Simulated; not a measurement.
# Ge2Mn2Pr, a composed functional: a self-consistent calculation at fixed positions

Program: an electronic-structure code (development build), plane waves with its own PAW datasets. The cell is a known structure type with other elements put in, at an estimated volume. It was generated, and needn't be a real material.

## Input

Lengths are in Å, energies in eV and positions fractional. Keys for the starting density, mixing and convergence are left out.

```yaml
crystal:
  lattice:
    - [0.0, 4.246908, 0.0]
    - [4.246908, 0.0, 0.0]
    - [2.123454, 2.123454, -5.540331]
  atoms:
    - { symbol: Ge, position: [0.381, 0.381, 0.238] }
    - { symbol: Ge, position: [0.619, 0.619, 0.762] }
    - { symbol: Mn, position: [0.75, 0.25, 0.5] }
    - { symbol: Mn, position: [0.25, 0.75, 0.5] }
    - { symbol: Pr, position: [0.0, 0.0, 0.0] }
kpoints:
  mp_grid: { grid: [5, 5, 3], shift: [0.5, 0.5, 0.0] }
magnetization:
  spin_polarized: false
scf:
  occupations: { method: fermi_dirac }
  lower_state_search: standard
hamiltonian:
  pseudopotentials: { kind: paw }
  xc: { exchange: r2scan, correlation: pbe }
basis:
  ecutwfc: 500
```

## Result

- Free energy: -23357.3842 eV per cell, -4671.4768 eV per atom (its zero depends on the PAW datasets)
- Energy extrapolated to zero smearing: -23357.1114 eV per cell
- Valence electrons: 71
- k-points at the start of the run: 38 (the crystal's symmetry wasn't imposed)
- Spin: not polarised

Electrons near each atom are the smooth valence density's integral over a sphere (radii in Å: Ge 1.40, Mn 1.40, Pr 1.40). The spheres may overlap, only waves up to 11 Å⁻¹ are summed, and the values aren't ionic charges.

| Atom | Electrons |
|---|---|
| Ge 1 | 13.14 |
| Ge 2 | 13.14 |
| Mn 3 | 14.34 |
| Mn 4 | 14.34 |
| Pr 5 | 10.29 |

Long-wave Fourier components of the smooth valence density, as its integral over the cell times exp(-iG·r), in electrons:

| h k l | d, Å | Re | Im |
|---|---|---|---|
| 0 0 1 | 5.540 | -15.1 | 0.00 |
| 0 1 0 | 3.966 | -8.63 | 0.00 |
| 0 1 1 | 3.966 | -8.63 | 0.00 |
| 1 0 0 | 3.966 | -8.63 | 0.00 |
| 1 0 1 | 3.966 | -8.63 | 0.00 |
| 1 1 1 | 3.003 | 4.15 | 0.00 |
| 1 -1 0 | 3.003 | 4.15 | 0.00 |
| 0 1 2 | 2.787 | 16.5 | 0.00 |
| 0 1 -1 | 2.787 | 16.5 | 0.00 |
| 1 0 2 | 2.787 | 16.5 | 0.00 |
| 1 0 -1 | 2.787 | 16.5 | 0.00 |
| 0 0 2 | 2.770 | 6.13 | 0.00 |
| 1 1 0 | 2.640 | 24.9 | 0.00 |
| 1 1 2 | 2.640 | 24.9 | 0.00 |

This state isn't known to be the ground state.
